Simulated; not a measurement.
# Os6Hf6, revPBE: a self-consistent calculation at fixed positions

Program: an electronic-structure code (development build), plane waves with its own PAW datasets. The cell is a slab in vacuum. It was generated, and needn't be a real material.

## Input

Lengths are in Å, energies in eV and positions fractional. Keys for the starting density, mixing and convergence are left out.

```yaml
crystal:
  lattice:
    - [3.238278, 0.0, 0.0]
    - [-0.001472, 3.237189, 0.0]
    - [0.0, 0.0, 29.467978]
  atoms:
    - { symbol: Os, position: [0.495413, 0.514931, 0.080106] }
    - { symbol: Os, position: [0.526398, 0.530505, 0.193363] }
    - { symbol: Os, position: [0.49677, 0.479773, 0.30332] }
    - { symbol: Os, position: [0.496797, 0.524087, 0.410037] }
    - { symbol: Os, position: [0.497988, 0.485886, 0.52205] }
    - { symbol: Os, position: [0.506833, 0.537509, 0.635829] }
    - { symbol: Hf, position: [0.947747, 0.971046, 0.025433] }
    - { symbol: Hf, position: [0.958089, 0.973191, 0.138125] }
    - { symbol: Hf, position: [0.988261, 0.013665, 0.247026] }
    - { symbol: Hf, position: [0.980943, 0.034233, 0.358194] }
    - { symbol: Hf, position: [0.957318, 0.003243, 0.469028] }
    - { symbol: Hf, position: [0.037785, 0.061347, 0.580421] }
kpoints:
  mp_grid: { grid: [6, 6, 1], shift: [0.5, 0.5, 0.0] }
magnetization:
  spin_polarized: false
scf:
  occupations: { method: fermi_dirac }
  lower_state_search: "off"
hamiltonian:
  pseudopotentials: { kind: paw }
  xc: revpbe
basis:
  ecutwfc: 420
```

## Result

- Free energy: -162747.3587 eV per cell, -13562.2799 eV per atom (its zero depends on the PAW datasets)
- Energy extrapolated to zero smearing: -162747.2646 eV per cell
- Valence electrons: 252
- k-points at the start of the run: 18
- Spin: not polarised

Electrons near each atom are the smooth valence density's integral over a sphere (radii in Å: Os 1.40, Hf 1.40). The spheres may overlap, only waves up to 11 Å⁻¹ are summed, and the values aren't ionic charges.

| Atom | Electrons |
|---|---|
| Os 1 | 14.93 |
| Os 2 | 15.02 |
| Os 3 | 14.96 |
| Os 4 | 14.96 |
| Os 5 | 14.97 |
| Os 6 | 14.58 |
| Hf 7 | 23.98 |
| Hf 8 | 24.24 |
| Hf 9 | 24.25 |
| Hf 10 | 24.31 |
| Hf 11 | 24.21 |
| Hf 12 | 24.18 |

Long-wave Fourier components of the smooth valence density, as its integral over the cell times exp(-iG·r), in electrons:

| h k l | d, Å | Re | Im |
|---|---|---|---|
| 0 0 1 | 29.468 | -46.9 | -94.2 |
| 0 0 2 | 14.734 | 30.1 | -40.4 |
| 0 0 3 | 9.823 | 0.47 | 0.23 |
| 0 0 4 | 7.367 | -6.47 | -24.8 |
| 0 0 5 | 5.894 | 18.5 | -13.1 |
| 0 0 6 | 4.911 | 1.70 | -2.69 |
| 0 0 7 | 4.210 | 1.01 | -19.9 |
| 0 0 8 | 3.683 | 26.6 | 2.33 |
| 0 0 9 | 3.274 | 2.96 | -51.3 |
| 1 0 0 | 3.238 | 47.9 | 16.0 |
| 0 1 0 | 3.237 | 49.0 | -1.97 |
| 1 0 1 | 3.219 | 11.5 | -16.7 |
| 1 0 -1 | 3.219 | -11.4 | 30.5 |
| 0 1 1 | 3.218 | 2.71 | -10.2 |

This state isn't known to be the ground state.
